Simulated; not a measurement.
# B2LaCo2, r2SCAN: a self-consistent calculation at fixed positions

Program: an electronic-structure code (development build), plane waves with its own PAW datasets. The cell is a known structure type with other elements put in, at an estimated volume. It was generated, and needn't be a real material.

## Input

Lengths are in Å, energies in eV and positions fractional. Keys for the starting density, mixing and convergence are left out.

```yaml
crystal:
  lattice:
    - [0.0, 3.727159, 0.0]
    - [3.727159, 0.0, 0.0]
    - [1.863579, 1.863579, -4.663655]
  atoms:
    - { symbol: B, position: [0.38, 0.38, 0.24] }
    - { symbol: B, position: [0.62, 0.62, 0.76] }
    - { symbol: La, position: [0.0, 0.0, 0.0] }
    - { symbol: Co, position: [0.75, 0.25, 0.5] }
    - { symbol: Co, position: [0.25, 0.75, 0.5] }
kpoints:
  mp_grid: { grid: [5, 5, 4], shift: [0.5, 0.5, 0.5] }
magnetization:
  spin_polarized: false
scf:
  occupations: { method: fermi_dirac }
  lower_state_search: "off"
hamiltonian:
  pseudopotentials: { kind: paw }
  xc: r2scan
basis:
  ecutwfc: 500
```

## Result

- Free energy: -16841.4130 eV per cell, -3368.2826 eV per atom (its zero depends on the PAW datasets)
- Energy extrapolated to zero smearing: -16841.3651 eV per cell
- Valence electrons: 51
- k-points at the start of the run: 30
- Spin: not polarised

Electrons near each atom are the smooth valence density's integral over a sphere (radii in Å: B 1.15, La 1.40, Co 1.39). The spheres may overlap, only waves up to 11 Å⁻¹ are summed, and the values aren't ionic charges.

| Atom | Electrons |
|---|---|
| B 1 | 2.70 |
| B 2 | 2.70 |
| La 3 | 8.42 |
| Co 4 | 17.04 |
| Co 5 | 17.04 |

Long-wave Fourier components of the smooth valence density, as its integral over the cell times exp(-iG·r), in electrons:

| h k l | d, Å | Re | Im |
|---|---|---|---|
| 0 0 1 | 4.664 | -22.6 | 0.00 |
| 0 1 0 | 3.461 | 2.59 | 0.00 |
| 0 1 1 | 3.461 | 2.59 | 0.00 |
| 1 0 0 | 3.461 | 2.59 | 0.00 |
| 1 0 1 | 3.461 | 2.59 | 0.00 |
| 1 1 1 | 2.635 | -18.2 | 0.00 |
| 1 -1 0 | 2.635 | -18.2 | 0.00 |
| 0 1 2 | 2.388 | 3.54 | 0.00 |
| 0 1 -1 | 2.388 | 3.54 | 0.00 |
| 1 0 2 | 2.388 | 3.54 | 0.00 |
| 1 0 -1 | 2.388 | 3.54 | 0.00 |
| 0 0 2 | 2.332 | 22.2 | 0.00 |
| 1 1 0 | 2.295 | 23.6 | 0.00 |
| 1 1 2 | 2.295 | 23.6 | 0.00 |

This state isn't known to be the ground state.
